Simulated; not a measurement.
# Ba2MgMoO6, PBE with spin-orbit coupling: a self-consistent calculation at fixed positions

Program: an electronic-structure code (development build), plane waves with its own PAW datasets. The cell is a known structure type with other elements put in, then strained and with its atoms displaced. It was generated, and needn't be a real material.

## Input

Lengths are in Å, energies in eV and positions fractional. Keys for the starting density, mixing and convergence are left out.

```yaml
crystal:
  lattice:
    - [0.008229, 4.024513, 4.246671]
    - [3.891865, 0.260643, 3.994257]
    - [4.04695, 3.927184, 0.105558]
  atoms:
    - { symbol: Ba, position: [0.238752, 0.252966, 0.248595] }
    - { symbol: Ba, position: [0.757472, 0.748938, 0.769418] }
    - { symbol: Mg, position: [0.009633, 0.989577, 0.993238] }
    - { symbol: Mo, position: [0.497435, 0.50848, 0.493731] }
    - { symbol: O, position: [0.742364, 0.254492, 0.266426] }
    - { symbol: O, position: [0.260172, 0.736656, 0.260513] }
    - { symbol: O, position: [0.268541, 0.741761, 0.72782] }
    - { symbol: O, position: [0.729288, 0.259863, 0.726788] }
    - { symbol: O, position: [0.246856, 0.26043, 0.75774] }
    - { symbol: O, position: [0.744272, 0.749364, 0.238471] }
kpoints:
  mp_grid: { grid: [4, 4, 4], shift: [0.0, 0.0, 0.0] }
magnetization:
  noncollinear: true
  spin_orbit: true
scf:
  occupations: { method: methfessel_paxton, width: 0.0282 }
hamiltonian:
  pseudopotentials: { kind: paw_fr }
  xc: pbe
basis:
  ecutwfc: 420
```

## Result

- Free energy: -22204.1496 eV per cell, -2220.4150 eV per atom (its zero depends on the PAW datasets)
- Energy extrapolated to zero smearing: -22204.1496 eV per cell
- Valence electrons: 80
- k-points at the start of the run: 36
- Spin: spinor wavefunctions, with every site's spin moment under 0.01 μB

Electrons near each atom are the smooth valence density's integral over a sphere (radii in Å: Ba 1.40, Mg 1.40, Mo 1.40, O 0.95). The spheres may overlap, only waves up to 11 Å⁻¹ are summed, and the values aren't ionic charges.

| Atom | Electrons |
|---|---|
| Ba 1 | 7.48 |
| Ba 2 | 7.49 |
| Mg 3 | 9.80 |
| Mo 4 | 14.27 |
| O 5 | 5.76 |
| O 6 | 5.82 |
| O 7 | 5.81 |
| O 8 | 5.84 |
| O 9 | 5.73 |
| O 10 | 5.74 |

Long-wave Fourier components of the smooth valence density, as its integral over the cell times exp(-iG·r), in electrons:

| h k l | d, Å | Re | Im |
|---|---|---|---|
| 1 1 1 | 4.713 | -6.88 | 0.26 |
| 1 0 0 | 4.689 | -3.39 | -0.66 |
| 0 0 1 | 4.543 | -2.96 | -0.16 |
| 0 1 0 | 4.310 | -3.48 | 1.04 |
| 1 1 0 | 4.053 | 17.1 | -0.13 |
| 0 1 1 | 3.960 | 17.3 | 1.40 |
| 1 0 1 | 3.831 | 17.5 | 0.32 |
| 2 1 1 | 2.921 | 12.2 | -1.91 |
| 1 0 -1 | 2.890 | 11.9 | -0.20 |
| 1 1 2 | 2.817 | 11.6 | -0.72 |
| 1 2 1 | 2.778 | 11.1 | 1.03 |
| 1 -1 0 | 2.695 | 10.7 | 0.39 |
| 0 1 -1 | 2.665 | 10.5 | 0.36 |
| 2 1 0 | 2.509 | -1.61 | -0.25 |

This state isn't known to be the ground state.
